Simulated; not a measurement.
# Co6MgP4, PBEsol +U: a self-consistent calculation at fixed positions

Program: an electronic-structure code (development build), plane waves with its own PAW datasets. The cell matches entry 1531398 of the Crystallography Open Database, at 1.031 times its volume per atom.

## Input

Lengths are in Å, energies in eV and positions fractional. Keys for the starting density, mixing and convergence are left out.

```yaml
crystal:
  lattice:
    - [3.338571, 5.782573, 0.0]
    - [-3.338571, 5.782573, 0.0]
    - [0.0, 0.0, 3.414849]
  atoms:
    - { symbol: Co, position: [0.5355, 0.929, 0.0] }
    - { symbol: Co, position: [0.929, 0.5355, 0.0] }
    - { symbol: Co, position: [0.5355, 0.5355, 0.0] }
    - { symbol: Co, position: [0.1996, 0.6008, 0.5] }
    - { symbol: Co, position: [0.6008, 0.1996, 0.5] }
    - { symbol: Co, position: [0.1996, 0.1996, 0.5] }
    - { symbol: Mg, position: [0.0, 0.0, 0.0] }
    - { symbol: P, position: [0.8151, 0.3698, 0.5] }
    - { symbol: P, position: [0.3698, 0.8151, 0.5] }
    - { symbol: P, position: [0.8151, 0.8151, 0.5] }
    - { symbol: P, position: [0.3333, 0.3334, 0.0] }
kpoints:
  mp_grid: { grid: [3, 3, 5], shift: [0.0, 0.0, 0.0] }
magnetization:
  spin_polarized: false
scf:
  occupations: { method: fermi_dirac }
  lower_state_search: "off"
hamiltonian:
  pseudopotentials: { kind: paw }
  xc: pbesol
  hubbard:
    projectors: all-electron-ortho-atomic
    sites: [{ species: P, l: p, u_eff: 6.19 }]
basis:
  ecutwfc: 420
```

## Result

- Free energy: -35421.0389 eV per cell, -3220.0944 eV per atom (its zero depends on the PAW datasets)
- Energy extrapolated to zero smearing: -35420.9031 eV per cell
- Valence electrons: 132
- k-points at the start of the run: 12
- Spin: not polarised

Electrons near each atom are the smooth valence density's integral over a sphere (radii in Å: Co 1.39, Mg 1.40, P 1.39). The spheres may overlap, only waves up to 11 Å⁻¹ are summed, and the values aren't ionic charges.

| Atom | Electrons |
|---|---|
| Co 1 | 17.10 |
| Co 2 | 17.10 |
| Co 3 | 17.10 |
| Co 4 | 17.22 |
| Co 5 | 17.22 |
| Co 6 | 17.22 |
| Mg 7 | 8.95 |
| P 8 | 5.11 |
| P 9 | 5.11 |
| P 10 | 5.11 |
| P 11 | 5.36 |

Eigenvalues of the Hubbard occupation matrices (for one spin):

- P 8 3p: 0.65 0.68 0.69
- P 9 3p: 0.65 0.68 0.69
- P 10 3p: 0.65 0.68 0.69
- P 11 3p: 0.66 0.66 0.67

Long-wave Fourier components of the smooth valence density, as its integral over the cell times exp(-iG·r), in electrons:

| h k l | d, Å | Re | Im |
|---|---|---|---|
| 0 1 0 | 5.783 | -11.8 | -5.83 |
| 1 0 0 | 5.783 | -11.8 | -5.83 |
| 1 1 0 | 5.783 | -11.8 | 5.83 |
| 0 0 1 | 3.415 | 2.84 | 0.00 |
| 1 -1 0 | 3.339 | -8.24 | 0.00 |
| 1 2 0 | 3.339 | -8.24 | 0.00 |
| 2 1 0 | 3.339 | -8.24 | 0.00 |
| 0 1 1 | 2.940 | -4.91 | 23.9 |
| 0 1 -1 | 2.940 | -4.91 | 23.9 |
| 1 0 1 | 2.940 | -4.91 | 23.9 |
| 1 0 -1 | 2.940 | -4.91 | 23.9 |
| 1 1 1 | 2.940 | -4.91 | -23.9 |
| 1 1 -1 | 2.940 | -4.91 | -23.9 |
| 0 2 0 | 2.891 | 17.5 | -22.0 |

This state isn't known to be the ground state.
